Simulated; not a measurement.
# B2As2Cd2, r2SCAN: a self-consistent calculation at fixed positions

Program: an electronic-structure code (development build), plane waves with its own PAW datasets. The cell is a known structure type with other elements put in, then strained and with its atoms displaced. It was generated, and needn't be a real material.

## Input

Lengths are in Å, energies in eV and positions fractional. Keys for the starting density, mixing and convergence are left out.

```yaml
crystal:
  lattice:
    - [1.995267, 3.459949, -0.007576]
    - [-1.998005, 3.46153, -0.004722]
    - [-0.005123, -0.012747, 7.192056]
  atoms:
    - { symbol: B, position: [0.971026, 0.057934, 0.017965] }
    - { symbol: B, position: [0.941212, 0.059667, 0.502716] }
    - { symbol: As, position: [0.308761, 0.322089, 0.231306] }
    - { symbol: As, position: [0.546793, 0.79685, 0.730732] }
    - { symbol: Cd, position: [0.265116, 0.405857, 0.707886] }
    - { symbol: Cd, position: [0.714139, 0.711243, 0.256976] }
kpoints:
  mp_grid: { grid: [5, 5, 3], shift: [0.5, 0.5, 0.0] }
magnetization:
  spin_polarized: false
scf:
  occupations: { method: gaussian, width: 0.0498 }
  lower_state_search: "off"
hamiltonian:
  pseudopotentials: { kind: paw }
  xc: r2scan
basis:
  ecutwfc: 500
```

## Result

- Free energy: -26566.2785 eV per cell, -4427.7131 eV per atom (its zero depends on the PAW datasets)
- Energy extrapolated to zero smearing: -26566.2767 eV per cell
- Valence electrons: 76
- k-points at the start of the run: 38
- Spin: not polarised

Electrons near each atom are the smooth valence density's integral over a sphere (radii in Å: B 1.15, As 1.40, Cd 1.40). The spheres may overlap, only waves up to 11 Å⁻¹ are summed, and the values aren't ionic charges.

| Atom | Electrons |
|---|---|
| B 1 | 2.10 |
| B 2 | 2.19 |
| As 3 | 14.82 |
| As 4 | 14.63 |
| Cd 5 | 19.34 |
| Cd 6 | 19.46 |

Long-wave Fourier components of the smooth valence density, as its integral over the cell times exp(-iG·r), in electrons:

| h k l | d, Å | Re | Im |
|---|---|---|---|
| 0 0 1 | 7.192 | -5.68 | -0.86 |
| 0 0 2 | 3.596 | -46.3 | -11.9 |
| 1 1 0 | 3.461 | -30.5 | 4.92 |
| 0 1 0 | 3.460 | -14.4 | 5.54 |
| 1 0 0 | 3.458 | -16.2 | -6.51 |
| 1 1 -1 | 3.123 | 3.92 | -8.31 |
| 1 0 -1 | 3.120 | -12.9 | 5.72 |
| 0 1 -1 | 3.119 | 0.57 | -0.44 |
| 0 1 1 | 3.117 | 3.88 | -1.16 |
| 1 1 1 | 3.114 | 0.23 | 5.95 |
| 1 0 1 | 3.113 | 15.3 | -3.20 |
| 1 1 -2 | 2.498 | 22.1 | -7.19 |
| 1 0 -2 | 2.496 | 24.5 | 1.76 |
| 0 1 -2 | 2.494 | 18.1 | -11.5 |

This state isn't known to be the ground state.
